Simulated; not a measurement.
# Tm2Ge4, PBE: a self-consistent calculation at fixed positions

Program: an electronic-structure code (development build), plane waves with its own PAW datasets. The cell matches entry 4001134 of the Crystallography Open Database, at 0.994 times its volume per atom.

## Input

Lengths are in Å, energies in eV and positions fractional. Keys for the starting density, mixing and convergence are left out.

```yaml
crystal:
  lattice:
    - [3.98922, 0.0, 0.0]
    - [1.99461, -7.844201, 0.0]
    - [0.0, 0.0, -3.852885]
  atoms:
    - { symbol: Tm, position: [0.10358, 0.79284, 0.75] }
    - { symbol: Tm, position: [0.89642, 0.20716, 0.25] }
    - { symbol: Ge, position: [0.7473, 0.5054, 0.75] }
    - { symbol: Ge, position: [0.2527, 0.4946, 0.25] }
    - { symbol: Ge, position: [0.44727, 0.10546, 0.75] }
    - { symbol: Ge, position: [0.55273, 0.89454, 0.25] }
kpoints:
  mp_grid: { grid: [5, 3, 5], shift: [0.0, 0.5, 0.0] }
magnetization:
  spin_polarized: false
scf:
  occupations: { method: fermi_dirac }
  lower_state_search: "off"
hamiltonian:
  pseudopotentials: { kind: paw }
  xc: pbe
basis:
  ecutwfc: 420
```

## Result

- Free energy: -43005.4198 eV per cell, -7167.5700 eV per atom (its zero depends on the PAW datasets)
- Energy extrapolated to zero smearing: -43005.0565 eV per cell
- Valence electrons: 102
- k-points at the start of the run: 24
- Spin: not polarised

Electrons near each atom are the smooth valence density's integral over a sphere (radii in Å: Tm 1.40, Ge 1.40). The spheres may overlap, only waves up to 11 Å⁻¹ are summed, and the values aren't ionic charges.

| Atom | Electrons |
|---|---|
| Tm 1 | 21.00 |
| Tm 2 | 21.00 |
| Ge 3 | 12.88 |
| Ge 4 | 12.88 |
| Ge 5 | 13.13 |
| Ge 6 | 13.13 |

Long-wave Fourier components of the smooth valence density, as its integral over the cell times exp(-iG·r), in electrons:

| h k l | d, Å | Re | Im |
|---|---|---|---|
| 0 1 0 | 7.844 | 5.89 | 0.00 |
| 0 2 0 | 3.922 | -3.59 | 0.00 |
| 1 0 0 | 3.866 | 7.33 | 0.00 |
| 1 1 0 | 3.866 | 7.33 | 0.00 |
| 0 1 1 | 3.458 | -20.6 | 0.00 |
| 0 1 -1 | 3.458 | 20.6 | 0.00 |
| 1 2 0 | 3.172 | -21.9 | 0.00 |
| 1 -1 0 | 3.172 | -21.9 | 0.00 |
| 0 2 1 | 2.748 | 3.81 | 0.00 |
| 0 2 -1 | 2.748 | -3.81 | 0.00 |
| 1 0 1 | 2.729 | 5.68 | 0.00 |
| 1 0 -1 | 2.729 | -5.68 | 0.00 |
| 1 1 1 | 2.729 | -5.68 | 0.00 |
| 1 1 -1 | 2.729 | 5.68 | 0.00 |

This state isn't known to be the ground state.
